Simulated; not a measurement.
# Co3S2Sn2, LDA +U: a self-consistent calculation at fixed positions

Program: an electronic-structure code (development build), plane waves with its own PAW datasets. The cell is strained, with displaced atoms. It was generated, and needn't be a real material.

## Input

Lengths are in Å, energies in eV and positions fractional. Keys for the starting density, mixing and convergence are left out.

```yaml
crystal:
  lattice:
    - [2.686385, 4.659822, 0.054746]
    - [-2.690013, 4.661916, 0.015875]
    - [0.032958, -3.07394, 4.345934]
  atoms:
    - { symbol: Co, position: [0.076799, 0.975955, 0.495407] }
    - { symbol: Co, position: [0.51255, 0.009559, 0.509976] }
    - { symbol: Co, position: [0.950742, 0.555633, 0.508492] }
    - { symbol: S, position: [0.325525, 0.295657, 0.896838] }
    - { symbol: S, position: [0.698831, 0.751326, 0.179206] }
    - { symbol: Sn, position: [0.553027, 0.526314, 0.537814] }
    - { symbol: Sn, position: [0.952061, 0.061411, 0.013069] }
kpoints:
  mp_grid: { grid: [4, 4, 4], shift: [0.5, 0.5, 0.0] }
magnetization:
  spin_polarized: true
scf:
  occupations: { method: fermi_dirac, width: 0.0173 }
hamiltonian:
  pseudopotentials: { kind: paw }
  xc: lda
  hubbard:
    projectors: all-electron-ortho-atomic
    sites: [{ species: Co, l: d, u_eff: 1.15 }]
    double_counting: amf
basis:
  ecutwfc: 420
```

## Result

- Free energy: -28687.9465 eV per cell, -4098.2781 eV per atom (its zero depends on the PAW datasets)
- Energy extrapolated to zero smearing: -28687.9454 eV per cell
- Valence electrons: 91
- k-points at the start of the run: 32
- Spin: collinear
- Total spin moment of the cell: about 1.0 μB

Electrons near each atom are the smooth valence density's integral over a sphere (radii in Å: Co 1.39, S 1.32, Sn 1.40). The spheres may overlap, only waves up to 11 Å⁻¹ are summed, and the values aren't ionic charges. The spin moments are the program's own, from other spheres that don't overlap.

| Atom | Electrons | Spin moment, μB |
|---|---|---|
| Co 1 | 16.96 | 0.50 |
| Co 2 | 17.47 | 0.27 |
| Co 3 | 17.27 | 0.20 |
| S 4 | 5.41 | 0.01 |
| S 5 | 5.85 | 0.00 |
| Sn 6 | 12.44 | 0.00 |
| Sn 7 | 12.35 | 0.00 |

Long-wave Fourier components of the smooth valence density, as its integral over the cell times exp(-iG·r), in electrons:

| h k l | d, Å | Re | Im |
|---|---|---|---|
| 1 0 0 | 4.415 | 9.28 | 5.60 |
| 0 1 0 | 4.383 | 13.6 | 4.34 |
| 1 1 -1 | 4.370 | 14.7 | 6.95 |
| 0 0 1 | 4.369 | -38.6 | 1.66 |
| 1 1 0 | 3.825 | -2.38 | -6.19 |
| 0 1 -1 | 3.806 | -1.62 | -8.63 |
| 1 0 -1 | 3.759 | 0.67 | 3.20 |
| 1 0 1 | 2.705 | 4.87 | -2.65 |
| 1 2 -1 | 2.691 | 6.53 | -1.56 |
| 2 1 -1 | 2.689 | 8.72 | 12.5 |
| 1 -1 0 | 2.688 | 5.18 | -10.4 |
| 0 1 1 | 2.674 | 3.33 | -12.6 |
| 1 1 -2 | 2.661 | 4.47 | -4.01 |
| 2 1 0 | 2.311 | 11.7 | -7.85 |

This state isn't known to be the ground state.
